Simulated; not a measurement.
# Ta2La2Cs2S6, PBE: a self-consistent calculation at fixed positions

Program: an electronic-structure code (development build), plane waves with its own PAW datasets. The cell is a slab in vacuum. It was generated, and needn't be a real material.

## Input

Lengths are in Å, energies in eV and positions fractional. Keys for the starting density, mixing and convergence are left out.

```yaml
crystal:
  lattice:
    - [7.671439, 0.0, 0.0]
    - [1.107526, -4.320809, 0.0]
    - [0.0, 0.0, 23.49923776]
  atoms:
    - { symbol: Ta, position: [0.094107, 0.390857, 0.54804945] }
    - { symbol: Ta, position: [0.904227, 0.554924, 0.31100117] }
    - { symbol: La, position: [0.008058, 0.995551, 0.66827241] }
    - { symbol: La, position: [0.024312, 0.944674, 0.43657392] }
    - { symbol: Cs, position: [0.535117, 0.689691, 0.55111394] }
    - { symbol: Cs, position: [0.49841, 0.269139, 0.31474207] }
    - { symbol: S, position: [0.2637, 0.328666, 0.64520472] }
    - { symbol: S, position: [0.749384, 0.594181, 0.41612376] }
    - { symbol: S, position: [0.732926, 0.570928, 0.68899883] }
    - { symbol: S, position: [0.262099, 0.379005, 0.46059153] }
    - { symbol: S, position: [0.881683, 0.019975, 0.55402976] }
    - { symbol: S, position: [0.119423, 0.937578, 0.31884092] }
kpoints:
  mp_grid: { grid: [3, 4, 1], shift: [0.5, 0.0, 0.0] }
magnetization:
  spin_polarized: false
scf:
  occupations: { method: fermi_dirac }
hamiltonian:
  pseudopotentials: { kind: paw }
  xc: pbe
basis:
  ecutwfc: 420
efield:
  axis: 3
  dipole_correction: true
```

## Result

- Free energy: -49126.9092 eV per cell, -4093.9091 eV per atom (its zero depends on the PAW datasets)
- Energy extrapolated to zero smearing: -49126.6893 eV per cell
- Valence electrons: 102
- k-points at the start of the run: 7
- Spin: not polarised

Electrons near each atom are the smooth valence density's integral over a sphere (radii in Å: Ta 1.40, La 1.40, Cs 1.40, S 1.32). The spheres may overlap, only waves up to 11 Å⁻¹ are summed, and the values aren't ionic charges.

| Atom | Electrons |
|---|---|
| Ta 1 | 10.96 |
| Ta 2 | 10.77 |
| La 3 | 8.14 |
| La 4 | 8.22 |
| Cs 5 | 6.70 |
| Cs 6 | 6.68 |
| S 7 | 5.26 |
| S 8 | 5.20 |
| S 9 | 5.12 |
| S 10 | 5.39 |
| S 11 | 5.32 |
| S 12 | 5.24 |

Long-wave Fourier components of the smooth valence density, as its integral over the cell times exp(-iG·r), in electrons:

| h k l | d, Å | Re | Im |
|---|---|---|---|
| 0 0 1 | 23.499 | -68.9 | -5.80 |
| 0 0 2 | 11.750 | 7.07 | 0.13 |
| 0 0 3 | 7.833 | 20.4 | 10.4 |
| 1 0 0 | 7.431 | 28.5 | 0.12 |
| 1 0 1 | 7.085 | -16.6 | 3.07 |
| 1 0 -1 | 7.085 | -22.7 | 3.89 |
| 1 0 2 | 6.280 | -2.08 | -8.43 |
| 1 0 -2 | 6.280 | 7.32 | -8.51 |
| 0 0 4 | 5.875 | -2.21 | -11.6 |
| 1 0 3 | 5.391 | 9.41 | 6.87 |
| 1 0 -3 | 5.391 | 2.27 | 6.66 |
| 0 0 5 | 4.700 | -19.3 | 2.93 |
| 1 0 4 | 4.609 | -1.06 | 0.48 |
| 1 0 -4 | 4.609 | -1.63 | -1.69 |

This state isn't known to be the ground state.
